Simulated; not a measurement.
# SiAl, PBE: a self-consistent calculation at fixed positions

Program: an electronic-structure code (development build), plane waves with its own PAW datasets. The system is an isolated atom, molecule or cluster in a periodic box.

## Input

Lengths are in Å, energies in eV and positions fractional. Keys for the starting density, mixing and convergence are left out.

```yaml
crystal:
  lattice:
    - [11.676751, 0.0, 0.0]
    - [0.0, 9.40034, 0.0]
    - [0.0, 0.0, 12.560776]
  atoms:
    - { symbol: Si, position: [0.073824, 0.366936, 0.438031] }
    - { symbol: Al, position: [0.979573, 0.418502, 0.584413] }
kpoints:
  mp_grid: { grid: [1, 1, 1], shift: [0.0, 0.0, 0.0] }
magnetization:
  spin_polarized: false
scf:
  occupations: { method: fermi_dirac }
  lower_state_search: "off"
hamiltonian:
  pseudopotentials: { kind: paw }
  xc: pbe
basis:
  ecutwfc: 420
```

## Result

- Free energy: -1167.2637 eV per cell, -583.6318 eV per atom (its zero depends on the PAW datasets)
- Energy extrapolated to zero smearing: -1167.0777 eV per cell
- Valence electrons: 7
- k-points at the start of the run: 1
- Spin: not polarised

Electrons near each atom are the smooth valence density's integral over a sphere (radii in Å: Si 1.40, Al 1.40). The spheres may overlap, only waves up to 11 Å⁻¹ are summed, and the values aren't ionic charges.

| Atom | Electrons |
|---|---|
| Si 1 | 2.89 |
| Al 2 | 1.84 |

Long-wave Fourier components of the smooth valence density, as its integral over the cell times exp(-iG·r), in electrons:

| h k l | d, Å | Re | Im |
|---|---|---|---|
| 0 0 1 | 12.561 | -5.81 | -0.14 |
| 1 0 0 | 11.677 | 5.90 | -1.36 |
| 0 1 0 | 9.400 | -4.47 | -3.82 |
| 1 0 1 | 8.552 | -5.56 | 1.16 |
| 1 0 -1 | 8.552 | -4.24 | 1.23 |
| 0 1 1 | 7.526 | 3.34 | 3.11 |
| 0 1 -1 | 7.526 | 4.06 | 3.30 |
| 1 1 0 | 7.322 | -4.72 | -2.45 |
| 1 -1 0 | 7.322 | -2.87 | 3.95 |
| 1 1 1 | 6.326 | 4.09 | 2.27 |
| 1 1 -1 | 6.326 | 3.79 | 1.76 |
| 1 -1 1 | 6.326 | 3.00 | -3.87 |
| 1 -1 -1 | 6.326 | 1.66 | -2.83 |
| 0 0 2 | 6.280 | 3.23 | 0.41 |

This state isn't known to be the ground state.
